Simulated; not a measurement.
# WFe2O4, HSE06: a self-consistent calculation at fixed positions

Program: an electronic-structure code (development build), plane waves with its own PAW datasets. The cell is a known structure type with other elements put in, at an estimated volume. It was generated, and needn't be a real material.

## Input

Lengths are in Å, energies in eV and positions fractional. Keys for the starting density, mixing and convergence are left out.

```yaml
crystal:
  lattice:
    - [3.293371, 0.0, 0.0]
    - [-1.646686, 2.852146, 0.0]
    - [0.0, -1.901427, 8.066079]
  atoms:
    - { symbol: W, position: [0.0, 0.0, 0.0] }
    - { symbol: Fe, position: [0.21518, 0.43036, 0.64554] }
    - { symbol: Fe, position: [0.78482, 0.56964, 0.35446] }
    - { symbol: O, position: [0.1281, 0.2562, 0.3843] }
    - { symbol: O, position: [0.8719, 0.7438, 0.6157] }
    - { symbol: O, position: [0.2926, 0.5852, 0.8778] }
    - { symbol: O, position: [0.7074, 0.4148, 0.1222] }
kpoints:
  mp_grid: { grid: [4, 4, 1], shift: [0, 0, 0] }
magnetization:
  spin_polarized: false
scf:
  occupations: { method: cold, width: 0.0365 }
hamiltonian:
  pseudopotentials: { kind: paw }
  xc: hse06
basis:
  ecutwfc: 420
```

## Result

The hybrid ran on the mesh above. Its free energy and density were then corrected to a 6×6×3 mesh, by adding the change that a PBE run showed between the two meshes.

- Free energy: -21605.7879 eV per cell, -3086.5411 eV per atom (its zero depends on the PAW datasets)
- Valence electrons: 70
- k-points at the start of the run: 7
- Spin: not polarised

Electrons near each atom are the smooth valence density's integral over a sphere (radii in Å: W 1.40, Fe 1.40, O 0.95). The spheres may overlap, only waves up to 11 Å⁻¹ are summed, and the values aren't ionic charges.

| Atom | Electrons |
|---|---|
| W 1 | 12.37 |
| Fe 2 | 16.46 |
| Fe 3 | 16.46 |
| O 4 | 5.75 |
| O 5 | 5.75 |
| O 6 | 5.82 |
| O 7 | 5.82 |

Long-wave Fourier components of the smooth valence density, as its integral over the cell times exp(-iG·r), in electrons:

| h k l | d, Å | Re | Im |
|---|---|---|---|
| 0 0 1 | 8.066 | -6.22 | 0.00 |
| 0 0 2 | 4.033 | 4.29 | 0.00 |
| 0 1 -1 | 2.833 | 15.3 | 0.00 |
| 1 0 0 | 2.833 | 15.3 | 0.00 |
| 1 -1 0 | 2.833 | 15.3 | 0.00 |
| 0 1 0 | 2.776 | -20.7 | 0.00 |
| 1 -1 1 | 2.776 | -20.7 | 0.00 |
| 1 0 -1 | 2.776 | -20.7 | 0.00 |
| 0 0 3 | 2.689 | 25.1 | 0.00 |
| 1 -1 -1 | 2.580 | 15.2 | 0.00 |
| 0 1 -2 | 2.580 | 15.2 | 0.00 |
| 1 0 1 | 2.580 | 15.2 | 0.00 |
| 0 1 1 | 2.457 | 11.1 | 0.00 |
| 1 0 -2 | 2.457 | 11.1 | 0.00 |

This state isn't known to be the ground state.
